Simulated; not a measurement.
# Li3SmBi2, r2SCAN: a self-consistent calculation at fixed positions

Program: an electronic-structure code (development build), plane waves with its own PAW datasets. The cell matches entry 2020124 of the Crystallography Open Database, at 1.016 times its volume per atom.

## Input

Lengths are in Å, energies in eV and positions fractional. Keys for the starting density, mixing and convergence are left out.

```yaml
crystal:
  lattice:
    - [2.332492, 4.039989, 0.0]
    - [-2.332492, 4.039989, 0.0]
    - [0.0, 0.0, 7.40236]
  atoms:
    - { symbol: Li, position: [0.3333, 0.3334, 0.648] }
    - { symbol: Li, position: [0.6667, 0.6666, 0.352] }
    - { symbol: Li, position: [0.0, 0.0, 0.5] }
    - { symbol: Sm, position: [0.0, 0.0, 0.0] }
    - { symbol: Bi, position: [0.3333, 0.3334, 0.24792] }
    - { symbol: Bi, position: [0.6667, 0.6666, 0.75208] }
kpoints:
  mp_grid: { grid: [5, 5, 3], shift: [0.0, 0.0, 0.0] }
magnetization:
  spin_polarized: false
scf:
  occupations: { method: gaussian, width: 0.1346 }
  lower_state_search: standard
hamiltonian:
  pseudopotentials: { kind: paw }
  xc: r2scan
basis:
  ecutwfc: 500
```

## Result

- Free energy: -33695.4624 eV per cell, -5615.9104 eV per atom (its zero depends on the PAW datasets)
- Energy extrapolated to zero smearing: -33695.4332 eV per cell
- Valence electrons: 55
- k-points at the start of the run: 24
- Spin: not polarised

Electrons near each atom are the smooth valence density's integral over a sphere (radii in Å: Li 1.40, Sm 1.40, Bi 1.40). The spheres may overlap, only waves up to 11 Å⁻¹ are summed, and the values aren't ionic charges.

| Atom | Electrons |
|---|---|
| Li 1 | 2.73 |
| Li 2 | 2.73 |
| Li 3 | 2.48 |
| Sm 4 | 13.65 |
| Bi 5 | 13.05 |
| Bi 6 | 13.05 |

Long-wave Fourier components of the smooth valence density, as its integral over the cell times exp(-iG·r), in electrons:

| h k l | d, Å | Re | Im |
|---|---|---|---|
| 0 0 1 | 7.402 | 8.59 | 0.00 |
| 0 1 0 | 4.040 | 0.50 | 0.00 |
| 1 0 0 | 4.040 | 0.51 | 0.00 |
| 1 1 0 | 4.040 | 0.51 | 0.00 |
| 0 0 2 | 3.701 | -8.30 | 0.00 |
| 0 1 1 | 3.546 | -4.32 | 0.00 |
| 0 1 -1 | 3.546 | 22.5 | 0.00 |
| 1 0 1 | 3.546 | -4.35 | 0.00 |
| 1 0 -1 | 3.546 | 22.5 | 0.00 |
| 1 1 1 | 3.546 | 22.5 | 0.00 |
| 1 1 -1 | 3.546 | -4.35 | 0.00 |
| 0 1 2 | 2.729 | 13.9 | 0.00 |
| 0 1 -2 | 2.729 | 20.4 | 0.00 |
| 1 0 2 | 2.729 | 13.9 | 0.00 |

This state isn't known to be the ground state.
